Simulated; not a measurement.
# Ta6Al2C4, r2SCAN: a self-consistent calculation at fixed positions

Program: an electronic-structure code (development build), plane waves with its own PAW datasets. The cell is strained, with displaced atoms. It was generated, and needn't be a real material.

## Input

Lengths are in Å, energies in eV and positions fractional. Keys for the starting density, mixing and convergence are left out.

```yaml
crystal:
  lattice:
    - [1.609931, 2.703511, 0.03081]
    - [-1.596541, 2.69578, -0.003124]
    - [0.210143, 0.098986, 19.832353]
  atoms:
    - { symbol: Ta, position: [0.352854, 0.308157, 0.132001] }
    - { symbol: Ta, position: [0.644425, 0.684657, 0.630004] }
    - { symbol: Ta, position: [0.31651, 0.351307, 0.365305] }
    - { symbol: Ta, position: [0.64871, 0.656921, 0.873276] }
    - { symbol: Ta, position: [0.01485, 0.991736, 0.496922] }
    - { symbol: Ta, position: [0.982822, 0.025602, 0.996952] }
    - { symbol: Al, position: [0.992592, 0.931114, 0.746485] }
    - { symbol: Al, position: [0.987991, 0.996679, 0.246846] }
    - { symbol: C, position: [0.680212, 0.677825, 0.069182] }
    - { symbol: C, position: [0.410924, 0.305163, 0.569974] }
    - { symbol: C, position: [0.690469, 0.672474, 0.427138] }
    - { symbol: C, position: [0.334823, 0.306269, 0.934765] }
kpoints:
  mp_grid: { grid: [6, 6, 1], shift: [0.0, 0.5, 0.5] }
magnetization:
  spin_polarized: false
scf:
  occupations: { method: fermi_dirac, width: 0.0984 }
  lower_state_search: "off"
hamiltonian:
  pseudopotentials: { kind: paw }
  xc: r2scan
basis:
  ecutwfc: 500
```

## Result

- Free energy: -61759.6024 eV per cell, -5146.6335 eV per atom (its zero depends on the PAW datasets)
- Energy extrapolated to zero smearing: -61759.5693 eV per cell
- Valence electrons: 100
- k-points at the start of the run: 18
- Spin: not polarised

Electrons near each atom are the smooth valence density's integral over a sphere (radii in Å: Ta 1.40, Al 1.40, C 1.06). The spheres may overlap, only waves up to 11 Å⁻¹ are summed, and the values aren't ionic charges.

| Atom | Electrons |
|---|---|
| Ta 1 | 11.31 |
| Ta 2 | 11.42 |
| Ta 3 | 11.33 |
| Ta 4 | 11.34 |
| Ta 5 | 11.35 |
| Ta 6 | 11.52 |
| Al 7 | 1.95 |
| Al 8 | 2.03 |
| C 9 | 4.01 |
| C 10 | 4.08 |
| C 11 | 4.05 |
| C 12 | 4.17 |

Long-wave Fourier components of the smooth valence density, as the integral over the cell of the density times exp(-iG·r), in electrons:

| h k l | d, Å | Re | Im |
|---|---|---|---|
| 0 0 1 | 19.828 | 0.43 | -0.70 |
| 0 0 2 | 9.914 | 25.2 | 0.64 |
| 0 0 3 | 6.609 | 1.36 | 1.51 |
| 0 0 4 | 4.957 | -18.3 | 1.96 |
| 0 0 5 | 3.966 | -0.68 | 1.87 |
| 0 0 6 | 3.305 | 10.4 | 1.68 |
| 0 0 7 | 2.833 | -0.72 | -1.62 |
| 1 0 0 | 2.762 | -5.40 | 0.41 |
| 0 1 0 | 2.751 | -2.32 | -0.62 |
| 1 0 1 | 2.745 | -11.4 | -0.26 |
| 0 1 -1 | 2.730 | 11.8 | -2.42 |
| 1 0 -1 | 2.727 | 10.8 | 2.22 |
| 0 1 1 | 2.720 | -11.3 | -1.73 |
| 1 1 0 | 2.700 | -3.08 | -0.50 |

This state isn't known to be the ground state.
